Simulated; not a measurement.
# LuPb2, PBE: a self-consistent calculation at fixed positions

Program: an electronic-structure code (development build), plane waves with its own PAW datasets. The cell is a known structure type with other elements put in, then strained and with its atoms displaced. It was generated, and needn't be a real material.

## Input

Lengths are in Å, energies in eV and positions fractional. Keys for the starting density, mixing and convergence are left out.

```yaml
crystal:
  lattice:
    - [-0.074054, 3.26463, 3.394899]
    - [3.290909, -0.009988, 3.330833]
    - [3.277578, 3.187233, 0.003343]
  atoms:
    - { symbol: Lu, position: [0.00473, 0.988683, 0.006963] }
    - { symbol: Pb, position: [0.248737, 0.273035, 0.229312] }
    - { symbol: Pb, position: [0.750107, 0.762495, 0.734512] }
kpoints:
  mp_grid: { grid: [5, 5, 5], shift: [0.5, 0.5, 0.0] }
magnetization:
  spin_polarized: false
scf:
  occupations: { method: fermi_dirac }
  lower_state_search: "off"
hamiltonian:
  pseudopotentials: { kind: paw }
  xc: pbe
basis:
  ecutwfc: 420
```

## Result

- Free energy: -38543.5475 eV per cell, -12847.8492 eV per atom (its zero depends on the PAW datasets)
- Energy extrapolated to zero smearing: -38543.5212 eV per cell
- Valence electrons: 53
- k-points at the start of the run: 63
- Spin: not polarised

Electrons near each atom are the smooth valence density's integral over a sphere (radii in Å: Lu 1.40, Pb 1.40). The spheres may overlap, only waves up to 11 Å⁻¹ are summed, and the values aren't ionic charges.

| Atom | Electrons |
|---|---|
| Lu 1 | 23.29 |
| Pb 2 | 12.34 |
| Pb 3 | 12.34 |

Long-wave Fourier components of the smooth valence density, as its integral over the cell times exp(-iG·r), in electrons:

| h k l | d, Å | Re | Im |
|---|---|---|---|
| 1 0 0 | 3.897 | 19.7 | -0.59 |
| 0 1 0 | 3.799 | 18.7 | 1.48 |
| 1 1 1 | 3.783 | 19.5 | -0.04 |
| 0 0 1 | 3.776 | 19.6 | -0.84 |
| 1 1 0 | 3.360 | 1.67 | 2.57 |
| 0 1 1 | 3.320 | 1.62 | 0.47 |
| 1 0 1 | 3.230 | 1.83 | -3.23 |
| 1 0 -1 | 2.383 | 25.8 | -1.03 |
| 2 1 1 | 2.352 | 25.6 | -0.36 |
| 1 -1 0 | 2.346 | 25.4 | -0.19 |
| 1 2 1 | 2.341 | 25.3 | -0.17 |
| 0 1 -1 | 2.305 | 24.6 | -0.76 |
| 1 1 2 | 2.285 | 24.7 | 0.61 |
| 2 1 0 | 2.043 | 13.0 | 0.15 |

This state isn't known to be the ground state.
